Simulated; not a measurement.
# In2Ce4Ge4, r2SCAN: a self-consistent calculation at fixed positions

Program: an electronic-structure code (development build), plane waves with its own PAW datasets. The cell matches entry 1536963 of the Crystallography Open Database, at 0.973 times its volume per atom.

## Input

Lengths are in Å, energies in eV and positions fractional. Keys for the starting density, mixing and convergence are left out.

```yaml
crystal:
  lattice:
    - [7.49343028, 0.0, 0.0]
    - [0.0, 7.49343028, 0.0]
    - [0.0, 0.0, 4.34070053]
  atoms:
    - { symbol: In, position: [0.0, 0.0, 0.0] }
    - { symbol: In, position: [0.5, 0.5, 0.0] }
    - { symbol: Ce, position: [0.17965, 0.67965, 0.5] }
    - { symbol: Ce, position: [0.32035, 0.17965, 0.5] }
    - { symbol: Ce, position: [0.82035, 0.32035, 0.5] }
    - { symbol: Ce, position: [0.67965, 0.82035, 0.5] }
    - { symbol: Ge, position: [0.38192, 0.88192, 0.0] }
    - { symbol: Ge, position: [0.11808, 0.38192, 0.0] }
    - { symbol: Ge, position: [0.61808, 0.11808, 0.0] }
    - { symbol: Ge, position: [0.88192, 0.61808, 0.0] }
kpoints:
  mp_grid: { grid: [3, 3, 4], shift: [0.5, 0.5, 0.5] }
magnetization:
  spin_polarized: false
scf:
  occupations: { method: gaussian, width: 0.2121 }
  lower_state_search: standard
hamiltonian:
  pseudopotentials: { kind: paw }
  xc: r2scan
basis:
  ecutwfc: 500
```

## Result

- Free energy: -54801.2576 eV per cell, -5480.1258 eV per atom (its zero depends on the PAW datasets)
- Energy extrapolated to zero smearing: -54801.0264 eV per cell
- Valence electrons: 130
- k-points at the start of the run: 6
- Spin: not polarised

Electrons near each atom are the smooth valence density's integral over a sphere (radii in Å: In 1.40, Ce 1.40, Ge 1.40). The spheres may overlap, only waves up to 11 Å⁻¹ are summed, and the values aren't ionic charges.

| Atom | Electrons |
|---|---|
| In 1 | 11.48 |
| In 2 | 11.48 |
| Ce 3 | 9.32 |
| Ce 4 | 9.32 |
| Ce 5 | 9.32 |
| Ce 6 | 9.32 |
| Ge 7 | 13.11 |
| Ge 8 | 13.11 |
| Ge 9 | 13.11 |
| Ge 10 | 13.11 |

Long-wave Fourier components of the smooth valence density, as its integral over the cell times exp(-iG·r), in electrons:

| h k l | d, Å | Re | Im |
|---|---|---|---|
| 1 1 0 | 5.299 | -11.5 | 0.00 |
| 1 -1 0 | 5.299 | -11.5 | 0.00 |
| 0 0 1 | 4.341 | 36.5 | 0.00 |
| 0 2 0 | 3.747 | 5.96 | 0.00 |
| 2 0 0 | 3.747 | 5.96 | 0.00 |
| 1 1 1 | 3.358 | -1.88 | 0.00 |
| 1 1 -1 | 3.358 | -1.88 | 0.00 |
| 1 -1 1 | 3.358 | -1.88 | 0.00 |
| 1 -1 -1 | 3.358 | -1.88 | 0.00 |
| 1 2 0 | 3.351 | 12.9 | 0.00 |
| 1 -2 0 | 3.351 | -12.9 | 0.00 |
| 2 1 0 | 3.351 | -12.9 | 0.00 |
| 2 -1 0 | 3.351 | 12.9 | 0.00 |
| 0 2 1 | 2.836 | 27.7 | 0.00 |

This state isn't known to be the ground state.
